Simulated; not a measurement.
# KIn3Ga2Gd8, r2SCAN: a self-consistent calculation at fixed positions

Program: an electronic-structure code (development build), plane waves with its own PAW datasets. The cell is a known structure type with other elements put in, at an estimated volume. It was generated, and needn't be a real material.

## Input

Lengths are in Å, energies in eV and positions fractional. Keys for the starting density, mixing and convergence are left out.

```yaml
crystal:
  lattice:
    - [4.108695, 7.116468, 0.0]
    - [-4.108695, 7.116468, 0.0]
    - [0.0, 0.0, 6.617486]
  atoms:
    - { symbol: K, position: [0.0, 0.0, 0.5] }
    - { symbol: In, position: [0.5, 0.5, 0.0] }
    - { symbol: In, position: [0.0, 0.5, 0.0] }
    - { symbol: In, position: [0.5, 0.0, 0.0] }
    - { symbol: Ga, position: [0.66667, 0.66666, 0.5976] }
    - { symbol: Ga, position: [0.33333, 0.33334, 0.4024] }
    - { symbol: Gd, position: [0.66667, 0.66666, 0.2346] }
    - { symbol: Gd, position: [0.33333, 0.33334, 0.7654] }
    - { symbol: Gd, position: [0.82064, 0.35872, 0.7614] }
    - { symbol: Gd, position: [0.82064, 0.82064, 0.7614] }
    - { symbol: Gd, position: [0.35872, 0.82064, 0.7614] }
    - { symbol: Gd, position: [0.17936, 0.64128, 0.2386] }
    - { symbol: Gd, position: [0.64128, 0.17936, 0.2386] }
    - { symbol: Gd, position: [0.17936, 0.17936, 0.2386] }
kpoints:
  mp_grid: { grid: [3, 3, 3], shift: [0.0, 0.0, 0.5] }
magnetization:
  spin_polarized: false
scf:
  occupations: { method: methfessel_paxton, width: 0.0657 }
hamiltonian:
  pseudopotentials: { kind: paw }
  xc: r2scan
basis:
  ecutwfc: 500
```

## Result

- Free energy: -100651.6284 eV per cell, -7189.4020 eV per atom (its zero depends on the PAW datasets)
- Energy extrapolated to zero smearing: -100651.6280 eV per cell
- Valence electrons: 218
- k-points at the start of the run: 14 (the crystal's symmetry wasn't imposed)
- Spin: not polarised

Electrons near each atom are the smooth valence density's integral over a sphere (radii in Å: K 1.40, In 1.40, Ga 1.40, Gd 1.40). The spheres may overlap, only waves up to 11 Å⁻¹ are summed, and the values aren't ionic charges.

| Atom | Electrons |
|---|---|
| K 1 | 8.05 |
| In 2 | 11.96 |
| In 3 | 11.96 |
| In 4 | 11.97 |
| Ga 5 | 12.78 |
| Ga 6 | 12.78 |
| Gd 7 | 16.05 |
| Gd 8 | 16.05 |
| Gd 9 | 16.07 |
| Gd 10 | 16.08 |
| Gd 11 | 16.07 |
| Gd 12 | 16.08 |
| Gd 13 | 16.08 |
| Gd 14 | 16.07 |

Long-wave Fourier components of the smooth valence density, as its integral over the cell times exp(-iG·r), in electrons:

| h k l | d, Å | Re | Im |
|---|---|---|---|
| 0 1 0 | 7.117 | -24.9 | 0.00 |
| 1 0 0 | 7.117 | -24.9 | 0.00 |
| 1 1 0 | 7.117 | -24.9 | 0.00 |
| 0 0 1 | 6.617 | 17.2 | 0.00 |
| 0 1 1 | 4.846 | -24.7 | 0.01 |
| 0 1 -1 | 4.846 | 7.17 | 0.00 |
| 1 0 1 | 4.846 | -24.7 | 0.00 |
| 1 0 -1 | 4.846 | 7.18 | 0.00 |
| 1 1 1 | 4.846 | 7.17 | 0.00 |
| 1 1 -1 | 4.846 | -24.7 | 0.01 |
| 1 -1 0 | 4.109 | 19.4 | 0.00 |
| 1 2 0 | 4.109 | 19.4 | -0.01 |
| 2 1 0 | 4.109 | 19.4 | -0.01 |
| 0 2 0 | 3.558 | -25.2 | 0.00 |

This state isn't known to be the ground state.
